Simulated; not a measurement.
# Na2As4In2K4, r2SCAN: a self-consistent calculation at fixed positions

Program: an electronic-structure code (development build), plane waves with its own PAW datasets. The cell is strained, with displaced atoms. It was generated, and needn't be a real material.

## Input

Lengths are in Å, energies in eV and positions fractional. Keys for the starting density, mixing and convergence are left out.

```yaml
crystal:
  lattice:
    - [0.113301, 0.013832, 6.766938]
    - [6.82788, 0.005819, 0.1131]
    - [3.363859, 7.775579, -3.311331]
  atoms:
    - { symbol: Na, position: [0.256264, 0.985395, 0.00377] }
    - { symbol: Na, position: [0.765854, 0.993604, 0.01089] }
    - { symbol: As, position: [0.578843, 0.617634, 0.191884] }
    - { symbol: As, position: [0.35443, 0.374699, 0.782214] }
    - { symbol: As, position: [0.908701, 0.824192, 0.801287] }
    - { symbol: As, position: [0.105316, 0.190503, 0.217612] }
    - { symbol: In, position: [0.734954, 0.498243, 0.983608] }
    - { symbol: In, position: [0.260624, 0.501872, 0.012146] }
    - { symbol: K, position: [0.811395, 0.426208, 0.631615] }
    - { symbol: K, position: [0.175096, 0.557274, 0.356435] }
    - { symbol: K, position: [0.664126, 0.03077, 0.344101] }
    - { symbol: K, position: [0.317648, 0.931328, 0.645508] }
kpoints:
  mp_grid: { grid: [3, 3, 3], shift: [0.0, 0.0, 0.0] }
magnetization:
  spin_polarized: false
scf:
  occupations: { method: fermi_dirac, width: 0.0285 }
  lower_state_search: "off"
hamiltonian:
  pseudopotentials: { kind: paw }
  xc: r2scan
basis:
  ecutwfc: 500
```

## Result

- Free energy: -39836.4280 eV per cell, -3319.7023 eV per atom (its zero depends on the PAW datasets)
- Energy extrapolated to zero smearing: -39836.4280 eV per cell
- Valence electrons: 140
- k-points at the start of the run: 14
- Spin: not polarised

Electrons near each atom are the smooth valence density's integral over a sphere (radii in Å: Na 1.40, As 1.40, In 1.40, K 1.40). The spheres may overlap, only waves up to 11 Å⁻¹ are summed, and the values aren't ionic charges.

| Atom | Electrons |
|---|---|
| Na 1 | 8.35 |
| Na 2 | 8.29 |
| As 3 | 14.12 |
| As 4 | 13.99 |
| As 5 | 14.02 |
| As 6 | 14.02 |
| In 7 | 11.36 |
| In 8 | 11.48 |
| K 9 | 7.82 |
| K 10 | 7.85 |
| K 11 | 7.82 |
| K 12 | 7.83 |

Long-wave Fourier components of the smooth valence density, as the integral over the cell of the density times exp(-iG·r), in electrons:

| h k l | d, Å | Re | Im |
|---|---|---|---|
| 0 0 1 | 7.779 | 35.9 | -0.91 |
| 0 1 1 | 6.254 | -13.0 | 3.00 |
| 0 1 0 | 6.247 | -14.3 | 1.05 |
| 1 0 0 | 6.212 | -0.11 | -5.56 |
| 1 0 -1 | 6.194 | -1.62 | -2.71 |
| 1 1 0 | 4.886 | -2.22 | 0.64 |
| 1 -1 -1 | 4.726 | -4.19 | 0.40 |
| 1 1 1 | 4.145 | -20.1 | 0.27 |
| 0 1 2 | 4.133 | -2.71 | 6.30 |
| 1 1 -1 | 4.130 | 27.6 | 1.17 |
| 0 1 -1 | 4.126 | -0.95 | 3.14 |
| 1 0 1 | 4.124 | -1.05 | 3.67 |
| 1 0 -2 | 4.108 | -0.89 | -0.16 |
| 1 -1 0 | 4.042 | 27.3 | 5.09 |

This state isn't known to be the ground state.
